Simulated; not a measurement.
# CrRu, r2SCAN +U: a self-consistent calculation at fixed positions

Program: an electronic-structure code (development build), plane waves with its own PAW datasets. The cell is a known structure type with other elements put in, then strained and with its atoms displaced. It was generated, and needn't be a real material.

## Input

Lengths are in Å, energies in eV and positions fractional. Keys for the starting density, mixing and convergence are left out.

```yaml
crystal:
  lattice:
    - [2.898919, 0.029871, 0.045866]
    - [0.029871, 2.864166, -0.027999]
    - [0.051675, -0.031545, 3.181066]
  atoms:
    - { symbol: Cr, position: [0.96998, 0.000609, 0.882324] }
    - { symbol: Ru, position: [0.45985, 0.526685, 0.450154] }
kpoints:
  mp_grid: { grid: [6, 6, 6], shift: [0.0, 0.0, 0.5] }
magnetization:
  spin_polarized: false
scf:
  occupations: { method: fermi_dirac }
  lower_state_search: "off"
hamiltonian:
  pseudopotentials: { kind: paw }
  xc: r2scan
  hubbard:
    projectors: all-electron-ortho-atomic
    sites: [{ species: Cr, l: d, u_eff: 2.53 }]
basis:
  ecutwfc: 500
```

## Result

- Free energy: -9269.6995 eV per cell, -4634.8498 eV per atom (its zero depends on the PAW datasets)
- Energy extrapolated to zero smearing: -9269.6580 eV per cell
- Valence electrons: 30
- k-points at the start of the run: 108
- Spin: not polarised

Electrons near each atom are the smooth valence density's integral over a sphere (radii in Å: Cr 1.40, Ru 1.40). The spheres may overlap, only waves up to 11 Å⁻¹ are summed, and the values aren't ionic charges.

| Atom | Electrons |
|---|---|
| Cr 1 | 13.84 |
| Ru 2 | 15.44 |

Eigenvalues of the Hubbard occupation matrices (for one spin):

- Cr 1 3d: 0.25 0.30 0.60 0.68 0.70

Long-wave Fourier components of the smooth valence density, as its integral over the cell times exp(-iG·r), in electrons:

| h k l | d, Å | Re | Im |
|---|---|---|---|
| 0 0 1 | 3.179 | -2.48 | 3.48 |
| 1 0 0 | 2.897 | -0.06 | -0.62 |
| 0 1 0 | 2.863 | -0.03 | 1.53 |
| 1 0 1 | 2.177 | 9.82 | 9.23 |
| 0 1 -1 | 2.149 | 10.9 | -7.75 |
| 1 0 -1 | 2.108 | 12.1 | -4.00 |
| 0 1 1 | 2.107 | 11.3 | 5.54 |
| 1 1 0 | 2.058 | 12.6 | 1.75 |
| 1 -1 0 | 2.015 | 11.8 | 3.63 |
| 1 1 1 | 1.735 | -0.67 | 2.75 |
| 1 -1 1 | 1.731 | 0.08 | 1.54 |
| 1 1 -1 | 1.721 | 0.50 | -1.93 |
| 1 -1 -1 | 1.675 | 0.54 | -3.19 |
| 0 0 2 | 1.590 | 3.30 | 6.83 |

This state isn't known to be the ground state.
